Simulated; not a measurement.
# YCl6LiCs2, PBE0: a self-consistent calculation at fixed positions

Program: an electronic-structure code (development build), plane waves with its own PAW datasets. The cell matches entry 4344486 of the Crystallography Open Database, at 0.997 times its volume per atom.

## Input

Lengths are in Å, energies in eV and positions fractional. Keys for the starting density, mixing and convergence are left out.

```yaml
crystal:
  lattice:
    - [0.0, 5.23686, 5.23686]
    - [5.23686, 0.0, 5.23686]
    - [5.23686, 5.23686, 0.0]
  atoms:
    - { symbol: "Y", position: [0.0, 0.0, 0.0] }
    - { symbol: Cl, position: [0.74954, 0.25046, 0.25046] }
    - { symbol: Cl, position: [0.25046, 0.74954, 0.25046] }
    - { symbol: Cl, position: [0.25046, 0.74954, 0.74954] }
    - { symbol: Cl, position: [0.74954, 0.25046, 0.74954] }
    - { symbol: Cl, position: [0.25046, 0.25046, 0.74954] }
    - { symbol: Cl, position: [0.74954, 0.74954, 0.25046] }
    - { symbol: Li, position: [0.5, 0.5, 0.5] }
    - { symbol: Cs, position: [0.25, 0.25, 0.25] }
    - { symbol: Cs, position: [0.75, 0.75, 0.75] }
kpoints:
  mp_grid: { grid: [2, 2, 2], shift: [0, 0, 0] }
magnetization:
  spin_polarized: false
scf:
  occupations: { method: fermi_dirac }
hamiltonian:
  pseudopotentials: { kind: paw }
  xc: pbe0
basis:
  ecutwfc: 420
```

## Result

The hybrid ran on the mesh above. Its free energy and density were then corrected to a 3×3×3 mesh, by adding the change that a PBE run showed between the two meshes.

- Free energy: -21909.7410 eV per cell, -2190.9741 eV per atom (its zero depends on the PAW datasets)
- Valence electrons: 74
- k-points at the start of the run: 3
- Spin: not polarised

Electrons near each atom are the smooth valence density's integral over a sphere (radii in Å: Y 1.40, Cl 1.28, Li 1.40, Cs 1.40). The spheres may overlap, only waves up to 11 Å⁻¹ are summed, and the values aren't ionic charges.

| Atom | Electrons |
|---|---|
| Y 1 | 8.79 |
| Cl 2 | 6.27 |
| Cl 3 | 6.27 |
| Cl 4 | 6.27 |
| Cl 5 | 6.27 |
| Cl 6 | 6.27 |
| Cl 7 | 6.27 |
| Li 8 | 2.51 |
| Cs 9 | 6.68 |
| Cs 10 | 6.68 |

Long-wave Fourier components of the smooth valence density, as its integral over the cell times exp(-iG·r), in electrons:

| h k l | d, Å | Re | Im |
|---|---|---|---|
| 0 0 1 | 6.047 | 6.08 | 0.00 |
| 0 1 0 | 6.047 | 6.08 | 0.00 |
| 1 0 0 | 6.047 | 6.08 | 0.00 |
| 1 1 1 | 6.047 | 6.08 | 0.00 |
| 0 1 1 | 5.237 | 9.69 | 0.00 |
| 1 0 1 | 5.237 | 9.69 | 0.00 |
| 1 1 0 | 5.237 | 9.69 | 0.00 |
| 0 1 -1 | 3.703 | 7.66 | 0.00 |
| 1 0 -1 | 3.703 | 7.66 | 0.00 |
| 1 1 2 | 3.703 | 7.66 | 0.00 |
| 1 2 1 | 3.703 | 7.66 | 0.00 |
| 1 -1 0 | 3.703 | 7.66 | 0.00 |
| 2 1 1 | 3.703 | 7.66 | 0.00 |
| 0 1 2 | 3.158 | 3.65 | 0.00 |

This state isn't known to be the ground state.
